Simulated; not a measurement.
# Mg4Ge2I7Br, PBE: a self-consistent calculation at fixed positions

Program: an electronic-structure code (development build), plane waves with its own PAW datasets. The cell is a crystal's, with a point defect. It was generated, and needn't be a real material.

## Input

Lengths are in Å, energies in eV and positions fractional. Keys for the starting density, mixing and convergence are left out.

```yaml
crystal:
  lattice:
    - [0.246952, 5.583444, 5.990094]
    - [5.874783, 0.2434, 5.993646]
    - [5.943518, 5.65573, 0.174666]
  atoms:
    - { symbol: Mg, position: [0.013695, 0.007425, 0.988158] }
    - { symbol: Mg, position: [0.492967, 0.009794, 0.014247] }
    - { symbol: Mg, position: [0.97797, 0.010803, 0.516579] }
    - { symbol: Mg, position: [0.992531, 0.502164, 0.99288] }
    - { symbol: Ge, position: [0.6156, 0.63916, 0.634152] }
    - { symbol: Ge, position: [0.369676, 0.36555, 0.389003] }
    - { symbol: I, position: [0.749806, 0.738523, 0.24802] }
    - { symbol: I, position: [0.258869, 0.724648, 0.260606] }
    - { symbol: I, position: [0.733845, 0.77138, 0.753126] }
    - { symbol: I, position: [0.749283, 0.248645, 0.237551] }
    - { symbol: I, position: [0.750534, 0.231693, 0.756554] }
    - { symbol: I, position: [0.260871, 0.244299, 0.740025] }
    - { symbol: Br, position: [0.232517, 0.746898, 0.767466] }
    - { symbol: I, position: [0.253969, 0.249806, 0.265733] }
kpoints:
  mp_grid: { grid: [3, 3, 3], shift: [0.0, 0.0, 0.0] }
magnetization:
  spin_polarized: false
scf:
  occupations: { method: cold, width: 0.0148 }
  lower_state_search: "off"
hamiltonian:
  pseudopotentials: { kind: paw }
  xc: pbe
basis:
  ecutwfc: 420
```

## Result

- Free energy: -71656.3365 eV per cell, -5118.3098 eV per atom (its zero depends on the PAW datasets)
- Energy extrapolated to zero smearing: -71656.3364 eV per cell
- Valence electrons: 194
- k-points at the start of the run: 14
- Spin: not polarised

Electrons near each atom are the smooth valence density's integral over a sphere (radii in Å: Mg 1.40, Ge 1.40, I 1.40, Br 1.40). The spheres may overlap, only waves up to 11 Å⁻¹ are summed, and the values aren't ionic charges.

| Atom | Electrons |
|---|---|
| Mg 1 | 8.97 |
| Mg 2 | 9.04 |
| Mg 3 | 8.97 |
| Mg 4 | 8.96 |
| Ge 5 | 13.06 |
| Ge 6 | 13.69 |
| I 7 | 15.24 |
| I 8 | 15.27 |
| I 9 | 15.26 |
| I 10 | 15.25 |
| I 11 | 15.26 |
| I 12 | 15.30 |
| Br 13 | 6.16 |
| I 14 | 15.24 |

Long-wave Fourier components of the smooth valence density, as its integral over the cell times exp(-iG·r), in electrons:

| h k l | d, Å | Re | Im |
|---|---|---|---|
| 1 1 1 | 6.864 | 1.79 | -10.1 |
| 0 0 1 | 6.598 | -0.70 | -6.62 |
| 1 0 0 | 6.479 | -3.43 | 8.84 |
| 0 1 0 | 6.475 | 2.23 | -10.6 |
| 1 1 0 | 5.901 | -10.9 | 3.48 |
| 0 1 1 | 5.777 | 7.59 | 8.16 |
| 1 0 1 | 5.490 | -8.02 | 5.00 |
| 1 2 1 | 4.190 | -14.7 | -0.25 |
| 1 1 2 | 4.094 | -14.3 | -0.83 |
| 2 1 1 | 4.078 | -30.7 | -4.28 |
| 1 0 -1 | 4.069 | 30.8 | 3.22 |
| 0 1 -1 | 3.963 | 14.2 | -4.86 |
| 1 -1 0 | 3.874 | 29.7 | 5.44 |
| 2 2 1 | 3.606 | 29.6 | -9.68 |

This state isn't known to be the ground state.
